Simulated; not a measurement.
# Fe2O4H2, r2SCAN with spin-orbit coupling: a self-consistent calculation at fixed positions

Program: an electronic-structure code (development build), plane waves with its own PAW datasets. The cell is strained, with displaced atoms. It was generated, and needn't be a real material.

## Input

Lengths are in Å, energies in eV and positions fractional. Keys for the starting density, mixing and convergence are left out.

```yaml
crystal:
  lattice:
    - [-3.778007, -0.020745, -0.01415]
    - [0.011188, -0.02274, 2.954933]
    - [0.038828, 6.061367, 1.431392]
  atoms:
    - { symbol: Fe, position: [0.762313, 0.175408, 0.603355], spin: 4, spin_axis: [0.00623, 0.97321, 0.22982] }
    - { symbol: Fe, position: [0.363363, 0.760915, 0.384716], spin: -4, spin_axis: [0.00623, 0.97321, 0.22982] }
    - { symbol: O, position: [0.746597, 0.827307, 0.385822] }
    - { symbol: O, position: [0.262678, 0.192606, 0.620923] }
    - { symbol: O, position: [0.738374, 0.617296, 0.842712] }
    - { symbol: O, position: [0.290309, 0.475733, 0.159496] }
    - { symbol: H, position: [0.033177, 0.903091, 0.007905] }
    - { symbol: H, position: [0.474191, 0.00182, 0.978212] }
kpoints:
  mp_grid: { grid: [5, 6, 3], shift: [0.5, 0.5, 0.5] }
magnetization:
  noncollinear: true
  spin_orbit: true
scf:
  occupations: { method: gaussian, width: 0.1972 }
hamiltonian:
  pseudopotentials: { kind: paw_fr }
  xc: r2scan
basis:
  ecutwfc: 500
```

## Result

- Free energy: -11265.2835 eV per cell, -1408.1604 eV per atom (its zero depends on the PAW datasets)
- Energy extrapolated to zero smearing: -11265.2607 eV per cell
- Valence electrons: 58
- k-points at the start of the run: 90
- Spin: spinor wavefunctions
- Total spin moment of the cell: about (0.0, 1.2, 0.3) μB

Electrons near each atom are the smooth valence density's integral over a sphere (radii in Å: Fe 1.40, O 0.95, H 0.66). The spheres may overlap, only waves up to 11 Å⁻¹ are summed, and the values aren't ionic charges. The spin moments are the program's own, under a smooth weight round each atom that overlaps its neighbours', so an atom can show some of a neighbour's spin and they needn't add up to the total.

| Atom | Electrons | Spin moment (x, y, z), μB |
|---|---|---|
| Fe 1 | 16.50 | 0.02, 3.36, 0.79 |
| Fe 2 | 17.92 | -0.01, -2.37, -0.56 |
| O 3 | 6.18 | 0.00, -0.36, -0.08 |
| O 4 | 5.76 | 0.00, 0.32, 0.08 |
| O 5 | 5.53 | 0.00, 0.36, 0.09 |
| O 6 | 5.56 | 0.00, -0.23, -0.05 |
| H 7 | 0.37 | 0.00, 0.00, 0.00 |
| H 8 | 0.35 | 0.00, 0.02, 0.01 |

Long-wave Fourier components of the smooth valence density, as the integral over the cell of the density times exp(-iG·r), in electrons:

| h k l | d, Å | Re | Im |
|---|---|---|---|
| 0 0 1 | 6.072 | -22.7 | -0.57 |
| 1 0 0 | 3.778 | -9.42 | 2.85 |
| 1 0 -1 | 3.224 | 18.9 | -8.83 |
| 1 0 1 | 3.192 | -9.56 | 3.25 |
| 0 0 2 | 3.036 | 2.56 | 0.45 |
| 0 1 0 | 2.881 | 2.50 | 3.51 |
| 0 1 1 | 2.861 | 5.01 | 4.40 |
| 0 1 -1 | 2.404 | -22.9 | -1.85 |
| 1 0 -2 | 2.379 | -2.84 | 8.38 |
| 0 1 2 | 2.369 | -22.6 | -3.75 |
| 1 0 2 | 2.354 | 2.59 | -4.44 |
| 1 -1 0 | 2.296 | -5.39 | 11.4 |
| 1 -1 -1 | 2.292 | 1.60 | -9.53 |
| 1 1 0 | 2.285 | 6.93 | -1.67 |

This state isn't known to be the ground state.
